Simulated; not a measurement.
# W2GeCuF8, a composed functional: a self-consistent calculation at fixed positions

Program: an electronic-structure code (development build), plane waves with its own PAW datasets. The cell is a known structure type with other elements put in, at an estimated volume, with no exact symmetry. It was generated, and needn't be a real material.

## Input

Lengths are in Å, energies in eV and positions fractional. Keys for the starting density, mixing and convergence are left out.

```yaml
crystal:
  lattice:
    - [6.19570503, 0.0, 0.0]
    - [-2.15066674, 5.8202395, 0.0]
    - [-0.16573517, -2.14008896, 4.6332431]
  atoms:
    - { symbol: W, position: [0.0449, 0.6198, 0.3987] }
    - { symbol: W, position: [0.3816, 0.5812, 0.8943] }
    - { symbol: Ge, position: [0.7119, 0.0995, 0.6489] }
    - { symbol: Cu, position: [0.2125, 0.1007, 0.1463] }
    - { symbol: F, position: [0.167, 0.794, 0.186] }
    - { symbol: F, position: [0.943, 0.847, 0.621] }
    - { symbol: F, position: [0.796, 0.367, 0.119] }
    - { symbol: F, position: [0.204, 0.392, 0.102] }
    - { symbol: F, position: [0.497, 0.365, 0.647] }
    - { symbol: F, position: [0.66, 0.815, 0.096] }
    - { symbol: F, position: [0.047, 0.411, 0.617] }
    - { symbol: F, position: [0.371, 0.792, 0.685] }
kpoints:
  mp_grid: { grid: [3, 4, 4], shift: [0.0, 0.0, 0.0] }
magnetization:
  spin_polarized: false
scf:
  occupations: { method: fermi_dirac }
  lower_state_search: "off"
hamiltonian:
  pseudopotentials: { kind: paw }
  xc: { exchange: r2scan, correlation: pbesol }
basis:
  ecutwfc: 500
```

## Result

- Free energy: -38243.6374 eV per cell, -3186.9698 eV per atom (its zero depends on the PAW datasets)
- Energy extrapolated to zero smearing: -38243.4339 eV per cell
- Valence electrons: 117
- k-points at the start of the run: 26
- Spin: not polarised

Electrons near each atom are the smooth valence density's integral over a sphere (radii in Å: W 1.40, Ge 1.40, Cu 1.40, F 0.96). The spheres may overlap, only waves up to 11 Å⁻¹ are summed, and the values aren't ionic charges.

| Atom | Electrons |
|---|---|
| W 1 | 13.74 |
| W 2 | 13.42 |
| Ge 3 | 12.38 |
| Cu 4 | 18.49 |
| F 5 | 6.91 |
| F 6 | 6.87 |
| F 7 | 6.84 |
| F 8 | 6.86 |
| F 9 | 6.83 |
| F 10 | 6.86 |
| F 11 | 6.81 |
| F 12 | 6.82 |

Long-wave Fourier components of the smooth valence density, as its integral over the cell times exp(-iG·r), in electrons:

| h k l | d, Å | Re | Im |
|---|---|---|---|
| 1 0 0 | 5.706 | 8.43 | -20.4 |
| 0 1 0 | 5.284 | -3.28 | 2.14 |
| 1 -1 0 | 4.954 | -6.59 | 5.32 |
| 0 0 1 | 4.633 | 4.87 | -1.90 |
| 0 1 -1 | 4.558 | 1.83 | 0.48 |
| 1 0 -1 | 3.987 | 5.52 | 3.29 |
| 1 -1 1 | 3.850 | -1.93 | -0.81 |
| 1 1 -1 | 3.329 | 17.5 | -39.9 |
| 1 0 1 | 3.303 | -24.3 | -30.6 |
| 1 1 0 | 3.291 | 2.45 | 6.53 |
| 2 -1 0 | 3.055 | -15.1 | -25.1 |
| 1 -1 -1 | 3.054 | 34.9 | 10.2 |
| 1 -2 1 | 2.950 | 18.4 | -29.9 |
| 0 1 1 | 2.928 | -0.42 | -7.19 |

This state isn't known to be the ground state.
